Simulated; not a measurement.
# LiZnSn, a composed functional: a self-consistent calculation at fixed positions

Program: an electronic-structure code (development build), plane waves with its own PAW datasets. The cell is a known structure type with other elements put in, then strained and with its atoms displaced. It was generated, and needn't be a real material.

## Input

Lengths are in Å, energies in eV and positions fractional. Keys for the starting density, mixing and convergence are left out.

```yaml
crystal:
  lattice:
    - [0.015208, 3.140091, 3.025517]
    - [2.971631, -0.037717, 3.078442]
    - [2.976811, 3.198196, -0.042897]
  atoms:
    - { symbol: Li, position: [0.790826, 0.766089, 0.760318] }
    - { symbol: Zn, position: [0.251869, 0.224799, 0.282541] }
    - { symbol: Sn, position: [0.921035, 0.111751, 0.962561] }
kpoints:
  mp_grid: { grid: [5, 5, 5], shift: [0.5, 0.0, 0.5] }
magnetization:
  spin_polarized: false
scf:
  occupations: { method: fermi_dirac }
  lower_state_search: "off"
hamiltonian:
  pseudopotentials: { kind: paw }
  xc: { exchange: r2scan, correlation: pbe }
basis:
  ecutwfc: 500
```

## Result

- Free energy: -9567.8632 eV per cell, -3189.2877 eV per atom (its zero depends on the PAW datasets)
- Energy extrapolated to zero smearing: -9567.8466 eV per cell
- Valence electrons: 29
- k-points at the start of the run: 63
- Spin: not polarised

Electrons near each atom are the smooth valence density's integral over a sphere (radii in Å: Li 1.40, Zn 1.40, Sn 1.40). The spheres may overlap, only waves up to 11 Å⁻¹ are summed, and the values aren't ionic charges.

| Atom | Electrons |
|---|---|
| Li 1 | 2.98 |
| Zn 2 | 11.45 |
| Sn 3 | 12.52 |

Long-wave Fourier components of the smooth valence density, as its integral over the cell times exp(-iG·r), in electrons:

| h k l | d, Å | Re | Im |
|---|---|---|---|
| 0 0 1 | 3.586 | 7.37 | -4.81 |
| 0 1 0 | 3.578 | 8.80 | -13.2 |
| 1 1 1 | 3.524 | 8.92 | 7.59 |
| 1 0 0 | 3.500 | 8.50 | -2.77 |
| 1 0 1 | 3.187 | -3.89 | 8.27 |
| 1 1 0 | 3.072 | -2.03 | -2.30 |
| 0 1 1 | 2.967 | -2.93 | -2.96 |
| 0 1 -1 | 2.247 | 11.6 | -2.40 |
| 2 1 1 | 2.179 | 12.9 | 1.42 |
| 1 1 2 | 2.179 | 13.5 | -0.99 |
| 1 -1 0 | 2.164 | 10.3 | 3.98 |
| 1 2 1 | 2.138 | 12.4 | -3.59 |
| 1 0 -1 | 2.130 | 13.4 | 2.41 |
| 1 0 2 | 1.921 | 4.72 | 8.33 |

This state isn't known to be the ground state.
